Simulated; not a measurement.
# BaBeP2O8, a composed functional: a self-consistent calculation at fixed positions

Program: an electronic-structure code (development build), plane waves with its own PAW datasets. The cell is a known structure type with other elements put in, at an estimated volume. It was generated, and needn't be a real material.

## Input

Lengths are in Å, energies in eV and positions fractional. Keys for the starting density, mixing and convergence are left out.

```yaml
crystal:
  lattice:
    - [4.086113, 2.625394, 0.0]
    - [4.086113, -2.625394, 0.0]
    - [0.647966, 0.0, -7.75206]
  atoms:
    - { symbol: Ba, position: [0.0, 0.0, 0.0] }
    - { symbol: Be, position: [0.0, 0.0, 0.5] }
    - { symbol: P, position: [0.6294, 0.6294, 0.7101] }
    - { symbol: P, position: [0.3706, 0.3706, 0.2899] }
    - { symbol: O, position: [0.2852, 0.7632, 0.6877] }
    - { symbol: O, position: [0.2368, 0.7148, 0.3123] }
    - { symbol: O, position: [0.7148, 0.2368, 0.3123] }
    - { symbol: O, position: [0.7632, 0.2852, 0.6877] }
    - { symbol: O, position: [0.7652, 0.7652, 0.5608] }
    - { symbol: O, position: [0.2348, 0.2348, 0.4392] }
    - { symbol: O, position: [0.6862, 0.6862, 0.8878] }
    - { symbol: O, position: [0.3138, 0.3138, 0.1122] }
kpoints:
  mp_grid: { grid: [4, 4, 3], shift: [0.5, 0.5, 0.5] }
magnetization:
  spin_polarized: false
scf:
  occupations: { method: gaussian, width: 0.0733 }
  lower_state_search: "off"
hamiltonian:
  pseudopotentials: { kind: paw }
  xc: { exchange: r2scan, correlation: pbe }
basis:
  ecutwfc: 500
```

## Result

- Free energy: -12130.1843 eV per cell, -1010.8487 eV per atom (its zero depends on the PAW datasets)
- Energy extrapolated to zero smearing: -12130.1670 eV per cell
- Valence electrons: 70
- k-points at the start of the run: 16
- Spin: not polarised

Electrons near each atom are the smooth valence density's integral over a sphere (radii in Å: Ba 1.40, Be 1.31, P 1.39, O 0.95). The spheres may overlap, only waves up to 11 Å⁻¹ are summed, and the values aren't ionic charges.

| Atom | Electrons |
|---|---|
| Ba 1 | 7.32 |
| Be 2 | 1.75 |
| P 3 | 9.99 |
| P 4 | 9.99 |
| O 5 | 5.86 |
| O 6 | 5.86 |
| O 7 | 5.86 |
| O 8 | 5.86 |
| O 9 | 5.83 |
| O 10 | 5.83 |
| O 11 | 5.93 |
| O 12 | 5.93 |

Long-wave Fourier components of the smooth valence density, as its integral over the cell times exp(-iG·r), in electrons:

| h k l | d, Å | Re | Im |
|---|---|---|---|
| 0 0 1 | 7.752 | -6.15 | 0.00 |
| 0 1 0 | 4.413 | -1.84 | 0.00 |
| 1 0 0 | 4.413 | -1.84 | 0.00 |
| 1 1 0 | 4.072 | 8.11 | 0.00 |
| 0 1 1 | 3.912 | -11.8 | 0.00 |
| 1 0 1 | 3.912 | -11.8 | 0.00 |
| 0 0 2 | 3.876 | -3.92 | 0.00 |
| 0 1 -1 | 3.763 | 14.7 | 0.00 |
| 1 0 -1 | 3.763 | 14.7 | 0.00 |
| 1 1 1 | 3.735 | 14.5 | 0.00 |
| 1 1 -1 | 3.487 | -12.6 | 0.00 |
| 0 1 2 | 2.980 | 5.32 | 0.00 |
| 1 0 2 | 2.980 | 5.32 | 0.00 |
| 1 1 2 | 2.932 | -13.2 | 0.00 |

This state isn't known to be the ground state.
